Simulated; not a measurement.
# Re2O4, r2SCAN: a self-consistent calculation at fixed positions

Program: an electronic-structure code (development build), plane waves with its own PAW datasets. The cell is a known structure type with other elements put in, at an estimated volume. It was generated, and needn't be a real material.

## Input

Lengths are in Å, energies in eV and positions fractional. Keys for the starting density, mixing and convergence are left out.

```yaml
crystal:
  lattice:
    - [4.56597039, 0.0, 0.0]
    - [0.0, 4.56597039, 0.0]
    - [0.0, 0.0, 3.00144829]
  atoms:
    - { symbol: Re, position: [0.0, 0.0, 0.0], spin: 3.0 }
    - { symbol: Re, position: [0.5, 0.5, 0.5], spin: 3.0 }
    - { symbol: O, position: [0.304, 0.304, 0.0] }
    - { symbol: O, position: [0.696, 0.696, 0.0] }
    - { symbol: O, position: [0.804, 0.196, 0.5] }
    - { symbol: O, position: [0.196, 0.804, 0.5] }
kpoints:
  mp_grid: { grid: [4, 4, 6], shift: [0.0, 0.0, 0.0] }
magnetization:
  spin_polarized: true
scf:
  occupations: { method: fermi_dirac, width: 0.0679 }
hamiltonian:
  pseudopotentials: { kind: paw }
  xc: r2scan
basis:
  ecutwfc: 500
```

## Result

- Free energy: -24033.9327 eV per cell, -4005.6554 eV per atom (its zero depends on the PAW datasets)
- Energy extrapolated to zero smearing: -24033.9180 eV per cell
- Valence electrons: 54
- k-points at the start of the run: 52 (the crystal's symmetry wasn't imposed)
- Spin: collinear
- Total spin moment of the cell: about 0.0 μB

Electrons near each atom are the smooth valence density's integral over a sphere (radii in Å: Re 1.40, O 0.95). The spheres may overlap, only waves up to 11 Å⁻¹ are summed, and the values aren't ionic charges. The spin moments are the program's own, from other spheres that don't overlap.

| Atom | Electrons | Spin moment, μB |
|---|---|---|
| Re 1 | 14.48 | -1.06 |
| Re 2 | 14.48 | 1.06 |
| O 3 | 5.92 | 0.06 |
| O 4 | 5.92 | 0.06 |
| O 5 | 5.92 | -0.06 |
| O 6 | 5.92 | -0.06 |

Long-wave Fourier components of the smooth valence density, as its integral over the cell times exp(-iG·r), in electrons:

| h k l | d, Å | Re | Im |
|---|---|---|---|
| 1 1 0 | 3.229 | 19.4 | 0.00 |
| 1 -1 0 | 3.229 | 19.4 | 0.00 |
| 0 1 1 | 2.508 | 8.05 | 0.00 |
| 0 1 -1 | 2.508 | 8.05 | 0.00 |
| 1 0 1 | 2.508 | 8.05 | 0.00 |
| 1 0 -1 | 2.508 | 8.05 | 0.00 |
| 0 2 0 | 2.283 | 0.54 | 0.00 |
| 2 0 0 | 2.283 | 0.54 | 0.00 |
| 1 1 1 | 2.198 | -12.2 | 0.00 |
| 1 1 -1 | 2.198 | -12.2 | 0.00 |
| 1 -1 1 | 2.198 | 12.2 | 0.00 |
| 1 -1 -1 | 2.198 | 12.2 | 0.00 |
| 1 2 0 | 2.042 | 7.47 | 0.00 |
| 1 -2 0 | 2.042 | -7.47 | 0.00 |

This state isn't known to be the ground state.
